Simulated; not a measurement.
# N7C4Pb4, PBE: a self-consistent calculation at fixed positions

Program: an electronic-structure code (development build), plane waves with its own PAW datasets. The cell is a crystal's, with a point defect. It was generated, and needn't be a real material.

## Input

Lengths are in Å, energies in eV and positions fractional. Keys for the starting density, mixing and convergence are left out.

```yaml
crystal:
  lattice:
    - [5.769354, 0.170109, -0.003251]
    - [0.359394, 11.395966, -0.200222]
    - [-0.002264, -0.065995, 4.01124]
  atoms:
    - { symbol: "N", position: [0.427898, 0.14511, 0.476157] }
    - { symbol: "N", position: [0.075607, 0.645114, 0.970617] }
    - { symbol: "N", position: [0.923785, 0.358209, 0.479883] }
    - { symbol: C, position: [0.621235, 0.102993, 0.461283] }
    - { symbol: C, position: [0.374292, 0.896433, 0.966131] }
    - { symbol: C, position: [0.883414, 0.603361, 0.961683] }
    - { symbol: C, position: [0.115869, 0.398058, 0.458] }
    - { symbol: Pb, position: [0.11103, 0.136684, 0.007652] }
    - { symbol: Pb, position: [0.894328, 0.865593, 0.500971] }
    - { symbol: Pb, position: [0.392644, 0.638323, 0.508745] }
    - { symbol: Pb, position: [0.614499, 0.368544, 0.003986] }
    - { symbol: "N", position: [0.821129, 0.060385, 0.449917] }
    - { symbol: "N", position: [0.178661, 0.939596, 0.955603] }
    - { symbol: "N", position: [0.673505, 0.558134, 0.948266] }
    - { symbol: "N", position: [0.326517, 0.441416, 0.450325] }
kpoints:
  mp_grid: { grid: [3, 2, 5], shift: [0.5, 0.5, 0.5] }
magnetization:
  spin_polarized: false
scf:
  occupations: { method: methfessel_paxton, width: 0.2135 }
  lower_state_search: "off"
hamiltonian:
  pseudopotentials: { kind: paw }
  xc: pbe
basis:
  ecutwfc: 420
```

## Result

- Free energy: -51311.8932 eV per cell, -3420.7929 eV per atom (its zero depends on the PAW datasets)
- Energy extrapolated to zero smearing: -51311.8894 eV per cell
- Valence electrons: 107
- k-points at the start of the run: 15
- Spin: not polarised

Electrons near each atom are the smooth valence density's integral over a sphere (radii in Å: N 1.02, C 1.06, Pb 1.40). The spheres may overlap, only waves up to 11 Å⁻¹ are summed, and the values aren't ionic charges.

| Atom | Electrons |
|---|---|
| N 1 | 5.33 |
| N 2 | 5.20 |
| N 3 | 5.23 |
| C 4 | 5.40 |
| C 5 | 4.31 |
| C 6 | 4.85 |
| C 7 | 4.88 |
| Pb 8 | 11.84 |
| Pb 9 | 11.90 |
| Pb 10 | 11.85 |
| Pb 11 | 11.89 |
| N 12 | 5.34 |
| N 13 | 5.32 |
| N 14 | 5.12 |
| N 15 | 5.10 |

Long-wave Fourier components of the smooth valence density, as the integral over the cell of the density times exp(-iG·r), in electrons:

| h k l | d, Å | Re | Im |
|---|---|---|---|
| 0 1 0 | 11.376 | -3.20 | -3.49 |
| 1 0 0 | 5.761 | 3.98 | -1.91 |
| 0 2 0 | 5.688 | 7.80 | -4.05 |
| 1 1 0 | 5.271 | 17.0 | 1.03 |
| 1 -1 0 | 5.018 | 12.4 | -4.61 |
| 1 2 0 | 4.177 | -13.5 | 5.22 |
| 0 0 1 | 4.010 | -4.02 | -0.71 |
| 1 -2 0 | 3.930 | 10.9 | -2.61 |
| 0 1 -1 | 3.822 | 2.97 | -5.04 |
| 0 3 0 | 3.792 | 2.87 | -2.43 |
| 0 1 1 | 3.742 | -8.20 | -7.09 |
| 0 2 -1 | 3.331 | 0.30 | -3.12 |
| 1 0 1 | 3.292 | 3.47 | -1.70 |
| 1 0 -1 | 3.290 | 3.00 | -1.97 |

This state isn't known to be the ground state.
